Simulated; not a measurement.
# K4P4Ba2In2, a composed functional: a self-consistent calculation at fixed positions

Program: an electronic-structure code (development build), plane waves with its own PAW datasets. The cell is a known structure type with other elements put in, then strained and with its atoms displaced. It was generated, and needn't be a real material.

## Input

Lengths are in Å, energies in eV and positions fractional. Keys for the starting density, mixing and convergence are left out.

```yaml
crystal:
  lattice:
    - [0.030611, 0.025542, 6.636073]
    - [6.628218, 0.042683, 0.030711]
    - [3.346617, 7.459953, -3.273976]
  atoms:
    - { symbol: K, position: [0.824812, 0.405872, 0.662014] }
    - { symbol: K, position: [0.166719, 0.605118, 0.342141] }
    - { symbol: K, position: [0.686634, 0.031251, 0.381736] }
    - { symbol: K, position: [0.311164, 0.960791, 0.636265] }
    - { symbol: P, position: [0.584216, 0.616683, 0.193073] }
    - { symbol: P, position: [0.388422, 0.368659, 0.795488] }
    - { symbol: P, position: [0.90935, 0.799284, 0.811179] }
    - { symbol: P, position: [0.105576, 0.175835, 0.206794] }
    - { symbol: Ba, position: [0.232794, 0.994845, 0.005577] }
    - { symbol: Ba, position: [0.735892, 0.999651, 0.995722] }
    - { symbol: In, position: [0.733364, 0.499841, 0.006325] }
    - { symbol: In, position: [0.249231, 0.494933, 0.006363] }
kpoints:
  mp_grid: { grid: [3, 3, 3], shift: [0.0, 0.0, 0.5] }
magnetization:
  spin_polarized: false
scf:
  occupations: { method: fermi_dirac }
  lower_state_search: "off"
hamiltonian:
  pseudopotentials: { kind: paw }
  xc: { exchange: { b88: 0.36, rpw86: 0.64 }, correlation: pbesol }
basis:
  ecutwfc: 420
```

## Result

- Free energy: -32588.2544 eV per cell, -2715.6879 eV per atom (its zero depends on the PAW datasets)
- Energy extrapolated to zero smearing: -32588.1912 eV per cell
- Valence electrons: 102
- k-points at the start of the run: 14
- Spin: not polarised

Electrons near each atom are the smooth valence density's integral over a sphere (radii in Å: K 1.40, P 1.39, Ba 1.40, In 1.40). The spheres may overlap, only waves up to 11 Å⁻¹ are summed, and the values aren't ionic charges.

| Atom | Electrons |
|---|---|
| K 1 | 7.87 |
| K 2 | 7.87 |
| K 3 | 7.86 |
| K 4 | 7.87 |
| P 5 | 4.61 |
| P 6 | 4.51 |
| P 7 | 4.59 |
| P 8 | 4.53 |
| Ba 9 | 7.66 |
| Ba 10 | 7.63 |
| In 11 | 11.61 |
| In 12 | 11.64 |

Long-wave Fourier components of the smooth valence density, as its integral over the cell times exp(-iG·r), in electrons:

| h k l | d, Å | Re | Im |
|---|---|---|---|
| 0 0 1 | 7.451 | 25.8 | -0.30 |
| 0 1 1 | 6.085 | -8.56 | 0.58 |
| 1 0 0 | 6.079 | 0.49 | -0.83 |
| 1 0 -1 | 6.045 | 0.91 | -0.37 |
| 0 1 0 | 6.027 | -7.62 | 0.61 |
| 1 1 0 | 4.711 | 0.11 | 0.08 |
| 1 -1 -1 | 4.668 | 0.15 | 0.20 |
| 1 1 1 | 4.008 | 9.03 | -1.22 |
| 0 1 2 | 3.999 | -7.00 | 2.09 |
| 1 0 1 | 3.991 | -1.99 | -0.35 |
| 1 -1 -2 | 3.962 | 10.2 | 2.25 |
| 1 0 -2 | 3.962 | -0.93 | 0.64 |
| 1 1 -1 | 3.956 | -6.21 | 0.46 |
| 0 1 -1 | 3.951 | -14.4 | -0.54 |

This state isn't known to be the ground state.
